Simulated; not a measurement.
# Sr2Sb4O12, PBEsol: a self-consistent calculation at fixed positions

Program: an electronic-structure code (development build), plane waves with its own PAW datasets. The cell is strained, with displaced atoms. It was generated, and needn't be a real material.

## Input

Lengths are in Å, energies in eV and positions fractional. Keys for the starting density, mixing and convergence are left out.

```yaml
crystal:
  lattice:
    - [2.733573, 4.683342, -5.28242]
    - [-2.514116, 4.643595, 0.073995]
    - [2.686505, 4.830081, 5.384161]
  atoms:
    - { symbol: Sr, position: [0.998726, 0.007834, 0.006732] }
    - { symbol: Sr, position: [0.496553, 4.7e-05, 0.491864] }
    - { symbol: Sb, position: [0.40828, 0.323851, 0.921583] }
    - { symbol: Sb, position: [0.915606, 0.327731, 0.416563] }
    - { symbol: Sb, position: [0.08638, 0.678279, 0.578091] }
    - { symbol: Sb, position: [0.569386, 0.667761, 0.080455] }
    - { symbol: O, position: [0.040368, 0.613703, 0.340305] }
    - { symbol: O, position: [0.54137, 0.620335, 0.847011] }
    - { symbol: O, position: [0.353791, 0.374204, 0.658287] }
    - { symbol: O, position: [0.845174, 0.368476, 0.16276] }
    - { symbol: O, position: [0.163322, 0.006803, 0.454865] }
    - { symbol: O, position: [0.656877, 0.006531, 0.962586] }
    - { symbol: O, position: [0.156454, 0.624707, 0.843256] }
    - { symbol: O, position: [0.652449, 0.613059, 0.355377] }
    - { symbol: O, position: [0.475196, 0.358892, 0.164573] }
    - { symbol: O, position: [0.965566, 0.402235, 0.648329] }
    - { symbol: O, position: [0.347316, 0.998492, 0.040002] }
    - { symbol: O, position: [0.834997, 0.988154, 0.543722] }
kpoints:
  mp_grid: { grid: [3, 4, 3], shift: [0.0, 0.5, 0.5] }
magnetization:
  spin_polarized: false
scf:
  occupations: { method: fermi_dirac }
  lower_state_search: "off"
hamiltonian:
  pseudopotentials: { kind: paw }
  xc: pbesol
basis:
  ecutwfc: 420
```

## Result

- Free energy: -39349.0590 eV per cell, -2186.0588 eV per atom (its zero depends on the PAW datasets)
- Energy extrapolated to zero smearing: -39349.0590 eV per cell
- Valence electrons: 152
- k-points at the start of the run: 18
- Spin: not polarised

Electrons near each atom are the smooth valence density's integral over a sphere (radii in Å: Sr 1.40, Sb 1.40, O 0.95). The spheres may overlap, only waves up to 11 Å⁻¹ are summed, and the values aren't ionic charges.

| Atom | Electrons |
|---|---|
| Sr 1 | 7.97 |
| Sr 2 | 8.01 |
| Sb 3 | 14.38 |
| Sb 4 | 14.16 |
| Sb 5 | 14.23 |
| Sb 6 | 14.26 |
| O 7 | 5.76 |
| O 8 | 5.75 |
| O 9 | 5.75 |
| O 10 | 5.76 |
| O 11 | 5.81 |
| O 12 | 5.76 |
| O 13 | 5.78 |
| O 14 | 5.73 |
| O 15 | 5.80 |
| O 16 | 5.78 |
| O 17 | 5.94 |
| O 18 | 5.76 |

Long-wave Fourier components of the smooth valence density, as its integral over the cell times exp(-iG·r), in electrons:

| h k l | d, Å | Re | Im |
|---|---|---|---|
| 0 0 1 | 7.024 | -0.61 | -1.71 |
| 1 0 0 | 6.990 | -1.35 | -1.14 |
| 1 0 -1 | 5.332 | -55.9 | -0.89 |
| 0 1 1 | 4.779 | -0.98 | -1.95 |
| 1 1 1 | 4.696 | -19.3 | -1.28 |
| 1 1 0 | 4.674 | 0.11 | 0.37 |
| 1 0 1 | 4.648 | -19.8 | -0.94 |
| 0 1 0 | 4.482 | -16.9 | -0.94 |
| 0 1 2 | 3.573 | 33.9 | 0.25 |
| 0 0 2 | 3.512 | 33.7 | 0.72 |
| 2 0 0 | 3.495 | 33.1 | 0.55 |
| 2 1 0 | 3.477 | 32.6 | 1.91 |
| 1 -1 -1 | 3.468 | 32.0 | 0.14 |
| 1 1 2 | 3.421 | 1.18 | -2.69 |

This state isn't known to be the ground state.
